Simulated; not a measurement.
# Ni3Sn3, a composed functional: a self-consistent calculation at fixed positions

Program: an electronic-structure code (development build), plane waves with its own PAW datasets. The cell is a crystal's, with a point defect. It was generated, and needn't be a real material.

## Input

Lengths are in Å, energies in eV and positions fractional. Keys for the starting density, mixing and convergence are left out.

```yaml
crystal:
  lattice:
    - [-0.013456, 4.060082, -0.009434]
    - [6.200273, -2.050291, 0.018942]
    - [1.240371, 0.007609, -5.085447]
  atoms:
    - { symbol: Ni, position: [0.228971, 0.443409, 0.644157] }
    - { symbol: Ni, position: [0.799542, 0.54014, 0.364979] }
    - { symbol: Sn, position: [0.15828, 0.376149, 0.19153] }
    - { symbol: Ni, position: [0.002978, 0.994722, 0.034749] }
    - { symbol: Sn, position: [0.450067, 0.861364, 0.332977] }
    - { symbol: Sn, position: [0.602347, 0.137464, 0.700786] }
kpoints:
  mp_grid: { grid: [5, 3, 4], shift: [0.0, 0.5, 0.0] }
magnetization:
  spin_polarized: false
scf:
  occupations: { method: fermi_dirac }
  lower_state_search: "off"
hamiltonian:
  pseudopotentials: { kind: paw }
  xc: { exchange: b88, correlation: lyp }
basis:
  ecutwfc: 420
```

## Result

- Free energy: -35665.8453 eV per cell, -5944.3075 eV per atom (its zero depends on the PAW datasets)
- Energy extrapolated to zero smearing: -35665.7799 eV per cell
- Valence electrons: 96
- k-points at the start of the run: 31
- Spin: not polarised

Electrons near each atom are the smooth valence density's integral over a sphere (radii in Å: Ni 1.38, Sn 1.40). The spheres may overlap, only waves up to 11 Å⁻¹ are summed, and the values aren't ionic charges.

| Atom | Electrons |
|---|---|
| Ni 1 | 17.63 |
| Ni 2 | 17.73 |
| Sn 3 | 12.37 |
| Ni 4 | 17.56 |
| Sn 5 | 12.34 |
| Sn 6 | 12.33 |

Long-wave Fourier components of the smooth valence density, as the integral over the cell of the density times exp(-iG·r), in electrons:

| h k l | d, Å | Re | Im |
|---|---|---|---|
| 0 1 0 | 6.020 | -8.19 | -9.38 |
| 0 0 1 | 5.088 | -9.87 | -12.4 |
| 0 1 1 | 4.433 | 41.4 | 1.11 |
| 1 -1 0 | 3.856 | 1.60 | 11.5 |
| 1 0 0 | 3.838 | 9.91 | -6.18 |
| 0 1 -1 | 3.502 | 11.4 | -5.83 |
| 1 0 1 | 3.188 | 24.6 | -11.9 |
| 1 -1 -1 | 3.184 | 27.0 | 4.64 |
| 0 2 0 | 3.010 | 33.5 | 11.4 |
| 1 -1 1 | 2.974 | 10.4 | -1.69 |
| 1 0 -1 | 2.954 | 9.58 | 5.15 |
| 0 2 1 | 2.907 | 10.2 | -2.95 |
| 1 -2 0 | 2.865 | -7.81 | -2.63 |
| 1 1 0 | 2.844 | -11.1 | 2.86 |

This state isn't known to be the ground state. Spin polarisation was switched off, and a magnetic state may lie much lower.
